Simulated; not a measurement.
# Sr2F2Cl, r2SCANh: a self-consistent calculation at fixed positions

Program: an electronic-structure code (development build), plane waves with its own PAW datasets. The cell is a crystal's, with a point defect. It was generated, and needn't be a real material.

## Input

Lengths are in Å, energies in eV and positions fractional. Keys for the starting density, mixing and convergence are left out.

```yaml
crystal:
  lattice:
    - [4.088992, -0.074856, 0.021239]
    - [-0.074856, 4.030357, 0.01825]
    - [0.035817, 0.030777, 6.848478]
  atoms:
    - { symbol: Sr, position: [0.224941, 0.24614, 0.19975] }
    - { symbol: Sr, position: [0.729014, 0.730518, 0.76938] }
    - { symbol: F, position: [0.732832, 0.256184, 0.997427] }
    - { symbol: F, position: [0.219304, 0.709971, 0.9948] }
    - { symbol: Cl, position: [0.265452, 0.307476, 0.664528] }
kpoints:
  mp_grid: { grid: [3, 3, 2], shift: [0, 0, 0] }
magnetization:
  spin_polarized: false
scf:
  occupations: { method: fermi_dirac }
hamiltonian:
  pseudopotentials: { kind: paw }
  xc: r2scanh
basis:
  ecutwfc: 500
```

## Result

The hybrid ran on the mesh above. Its free energy and density were then corrected to a 5×5×3 mesh, by adding the change that an r2SCAN run showed between the two meshes.

- Free energy: -9822.8813 eV per cell, -1964.5763 eV per atom (its zero depends on the PAW datasets)
- Valence electrons: 41
- k-points at the start of the run: 10
- Spin: not polarised

Electrons near each atom are the smooth valence density's integral over a sphere (radii in Å: Sr 1.40, F 0.96, Cl 1.28). The spheres may overlap, only waves up to 11 Å⁻¹ are summed, and the values aren't ionic charges.

| Atom | Electrons |
|---|---|
| Sr 1 | 8.01 |
| Sr 2 | 8.04 |
| F 3 | 6.77 |
| F 4 | 6.77 |
| Cl 5 | 6.33 |

Long-wave Fourier components of the smooth valence density, as its integral over the cell times exp(-iG·r), in electrons:

| h k l | d, Å | Re | Im |
|---|---|---|---|
| 0 0 1 | 6.848 | 13.9 | 5.95 |
| 1 0 0 | 4.087 | 0.19 | -4.71 |
| 0 1 0 | 4.028 | -4.14 | -4.71 |
| 1 0 1 | 3.526 | -5.77 | -0.66 |
| 1 0 -1 | 3.493 | 7.54 | 3.07 |
| 0 1 1 | 3.486 | -8.10 | -1.37 |
| 0 1 -1 | 3.458 | 6.08 | 2.93 |
| 0 0 2 | 3.424 | 0.38 | -4.86 |
| 1 -1 0 | 2.923 | 1.41 | 1.06 |
| 1 1 0 | 2.817 | -1.11 | 2.28 |
| 1 -1 1 | 2.689 | -10.3 | 1.73 |
| 1 -1 -1 | 2.688 | -9.93 | -3.11 |
| 1 0 2 | 2.639 | -5.07 | 0.59 |
| 0 1 2 | 2.621 | -6.37 | 1.13 |

This state isn't known to be the ground state.
